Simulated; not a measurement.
# TiAl15As16, PBE +U: a self-consistent calculation at fixed positions

Program: an electronic-structure code (development build), plane waves with its own PAW datasets. The cell is a crystal's, with a point defect. It was generated, and needn't be a real material.

## Input

Lengths are in Å, energies in eV and positions fractional. Keys for the starting density, mixing and convergence are left out.

```yaml
crystal:
  lattice:
    - [-5.60720204, 5.60720204, 5.60720204]
    - [5.60720204, -5.60720204, 5.60720204]
    - [5.60720204, 5.60720204, -5.60720204]
  atoms:
    - { symbol: Ti, position: [0.0, 0.0, 0.0] }
    - { symbol: Al, position: [0.0, 0.25, 0.75] }
    - { symbol: Al, position: [0.0, 0.5, 0.5] }
    - { symbol: Al, position: [0.0, 0.75, 0.25] }
    - { symbol: Al, position: [0.25, 0.0, 0.75] }
    - { symbol: Al, position: [0.25, 0.25, 0.5] }
    - { symbol: Al, position: [0.25, 0.5, 0.25] }
    - { symbol: Al, position: [0.25, 0.75, 0.0] }
    - { symbol: Al, position: [0.5, 0.0, 0.5] }
    - { symbol: Al, position: [0.5, 0.25, 0.25] }
    - { symbol: Al, position: [0.5, 0.5, 0.0] }
    - { symbol: Al, position: [0.5, 0.75, 0.75] }
    - { symbol: Al, position: [0.75, 0.0, 0.25] }
    - { symbol: Al, position: [0.75, 0.25, 0.0] }
    - { symbol: Al, position: [0.75, 0.5, 0.75] }
    - { symbol: Al, position: [0.75, 0.75, 0.5] }
    - { symbol: As, position: [0.25, 0.25, 0.25] }
    - { symbol: As, position: [0.25, 0.5, 0.0] }
    - { symbol: As, position: [0.25, 0.75, 0.75] }
    - { symbol: As, position: [0.25, 0.0, 0.5] }
    - { symbol: As, position: [0.5, 0.25, 0.0] }
    - { symbol: As, position: [0.5, 0.5, 0.75] }
    - { symbol: As, position: [0.5, 0.75, 0.5] }
    - { symbol: As, position: [0.5, 0.0, 0.25] }
    - { symbol: As, position: [0.75, 0.25, 0.75] }
    - { symbol: As, position: [0.75, 0.5, 0.5] }
    - { symbol: As, position: [0.75, 0.75, 0.25] }
    - { symbol: As, position: [0.75, 0.0, 0.0] }
    - { symbol: As, position: [0.0, 0.25, 0.5] }
    - { symbol: As, position: [0.0, 0.5, 0.25] }
    - { symbol: As, position: [0.0, 0.75, 0.0] }
    - { symbol: As, position: [0.0, 0.0, 0.75] }
kpoints:
  mp_grid: { grid: [3, 3, 3], shift: [0.5, 0.5, 0.5] }
magnetization:
  spin_polarized: true
  initial_magnetization: 1.0
scf:
  occupations: { method: gaussian, width: 0.0141 }
hamiltonian:
  pseudopotentials: { kind: paw }
  xc: pbe
  hubbard:
    projectors: all-electron-ortho-atomic
    sites: [{ species: Ti, l: d, u_eff: 5.69 }]
basis:
  ecutwfc: 420
```

## Result

- Free energy: -88270.3582 eV per cell, -2758.4487 eV per atom (its zero depends on the PAW datasets)
- Energy extrapolated to zero smearing: -88270.3582 eV per cell
- Valence electrons: 297
- k-points at the start of the run: 14 (the crystal's symmetry wasn't imposed)
- Spin: collinear

Electrons near each atom are the smooth valence density's integral over a sphere (radii in Å: Ti 1.40, Al 1.40, As 1.40). The spheres may overlap, only waves up to 11 Å⁻¹ are summed, and the values aren't ionic charges. The spin moments are the program's own, from other spheres that don't overlap.

| Atom | Electrons | Spin moment, μB |
|---|---|---|
| Ti 1 | 10.96 | -0.89 |
| Al 2 | 2.28 | 0.00 |
| Al 3 | 2.28 | 0.00 |
| Al 4 | 2.28 | 0.00 |
| Al 5 | 2.28 | 0.00 |
| Al 6 | 2.28 | 0.00 |
| Al 7 | 2.28 | 0.00 |
| Al 8 | 2.28 | 0.00 |
| Al 9 | 2.28 | 0.00 |
| Al 10 | 2.28 | 0.00 |
| Al 11 | 2.28 | 0.00 |
| Al 12 | 2.28 | 0.00 |
| Al 13 | 2.28 | 0.00 |
| Al 14 | 2.28 | 0.00 |
| Al 15 | 2.28 | 0.00 |
| Al 16 | 2.28 | 0.00 |
| As 17 | 14.43 | 0.02 |
| As 18 | 14.37 | 0.00 |
| As 19 | 14.37 | 0.00 |
| As 20 | 14.37 | 0.00 |
| As 21 | 14.37 | 0.00 |
| As 22 | 14.37 | 0.00 |
| As 23 | 14.37 | 0.00 |
| As 24 | 14.37 | 0.00 |
| As 25 | 14.37 | 0.00 |
| As 26 | 14.37 | 0.00 |
| As 27 | 14.37 | 0.00 |
| As 28 | 14.43 | 0.02 |
| As 29 | 14.37 | 0.00 |
| As 30 | 14.37 | 0.00 |
| As 31 | 14.43 | 0.02 |
| As 32 | 14.43 | 0.02 |

Eigenvalues of the Hubbard occupation matrices (spin up; spin down):

- Ti 1 3d: 0.04 0.05 0.16 0.19 0.19; 0.06 0.19 0.28 0.28 0.97

Long-wave Fourier components of the smooth valence density, as its integral over the cell times exp(-iG·r), in electrons:

| h k l | d, Å | Re | Im |
|---|---|---|---|
| 0 0 1 | 7.930 | 8.57 | 0.00 |
| 0 1 0 | 7.930 | 8.57 | 0.00 |
| 0 1 -1 | 7.930 | 8.56 | 0.00 |
| 1 0 0 | 7.930 | 8.56 | 0.00 |
| 1 0 -1 | 7.930 | 8.57 | 0.00 |
| 1 -1 0 | 7.930 | 8.57 | 0.00 |
| 1 1 -1 | 5.607 | 8.16 | 0.00 |
| 1 -1 1 | 5.607 | 8.16 | 0.00 |
| 1 -1 -1 | 5.607 | 8.17 | 0.00 |
| 0 1 1 | 4.578 | 7.86 | 0.03 |
| 0 1 -2 | 4.578 | 7.84 | 0.05 |
| 0 2 -1 | 4.578 | 7.84 | -0.05 |
| 1 0 1 | 4.578 | 7.84 | 0.05 |
| 1 0 -2 | 4.578 | 7.86 | 0.03 |

This state isn't known to be the ground state.
